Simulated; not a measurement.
# Ga2Se4Cd, PBE: a self-consistent calculation at fixed positions

Program: an electronic-structure code (development build), plane waves with its own PAW datasets. The cell is strained, with displaced atoms. It was generated, and needn't be a real material.

## Input

Lengths are in Å, energies in eV and positions fractional. Keys for the starting density, mixing and convergence are left out.

```yaml
crystal:
  lattice:
    - [0.001595, 5.152006, -0.006902]
    - [5.145288, 0.001595, 0.003853]
    - [2.569714, 2.583477, -4.976923]
  atoms:
    - { symbol: Ga, position: [0.733948, 0.253568, 0.503013] }
    - { symbol: Se, position: [0.343207, 0.437617, 0.725885] }
    - { symbol: Se, position: [0.55587, 0.090111, 0.283941] }
    - { symbol: Se, position: [0.897909, 0.841857, 0.729438] }
    - { symbol: Se, position: [0.127636, 0.638996, 0.29789] }
    - { symbol: Ga, position: [0.490193, 0.496325, 0.011834] }
    - { symbol: Cd, position: [0.993987, 0.973606, 0.009167] }
kpoints:
  mp_grid: { grid: [4, 4, 4], shift: [0.5, 0.0, 0.0] }
magnetization:
  spin_polarized: false
scf:
  occupations: { method: fermi_dirac }
  lower_state_search: "off"
hamiltonian:
  pseudopotentials: { kind: paw }
  xc: pbe
basis:
  ecutwfc: 420
```

## Result

- Free energy: -37697.0886 eV per cell, -5385.2984 eV per atom (its zero depends on the PAW datasets)
- Energy extrapolated to zero smearing: -37697.0886 eV per cell
- Valence electrons: 110
- k-points at the start of the run: 32
- Spin: not polarised

Electrons near each atom are the smooth valence density's integral over a sphere (radii in Å: Ga 1.40, Se 1.40, Cd 1.40). The spheres may overlap, only waves up to 11 Å⁻¹ are summed, and the values aren't ionic charges.

| Atom | Electrons |
|---|---|
| Ga 1 | 12.38 |
| Se 2 | 15.31 |
| Se 3 | 15.41 |
| Se 4 | 15.44 |
| Se 5 | 15.45 |
| Ga 6 | 12.70 |
| Cd 7 | 19.38 |

Long-wave Fourier components of the smooth valence density, as its integral over the cell times exp(-iG·r), in electrons:

| h k l | d, Å | Re | Im |
|---|---|---|---|
| 0 0 1 | 4.975 | 6.15 | -0.93 |
| 1 0 1 | 4.580 | 4.64 | -1.73 |
| 0 1 0 | 4.573 | 2.88 | 0.84 |
| 1 0 0 | 4.570 | 4.70 | 2.55 |
| 0 1 1 | 4.568 | 3.88 | 3.14 |
| 1 1 1 | 3.642 | 13.0 | 0.27 |
| 1 -1 0 | 3.639 | 12.5 | -3.62 |
| 1 -1 1 | 2.942 | 28.5 | 38.0 |
| 1 1 2 | 2.940 | 31.2 | -38.8 |
| 1 1 0 | 2.938 | 26.8 | 44.8 |
| 1 -1 -1 | 2.933 | 39.0 | -37.8 |
| 1 0 2 | 2.792 | 5.65 | 13.2 |
| 0 1 -1 | 2.790 | 7.25 | 15.0 |
| 0 1 2 | 2.786 | 3.66 | -11.7 |

This state isn't known to be the ground state.
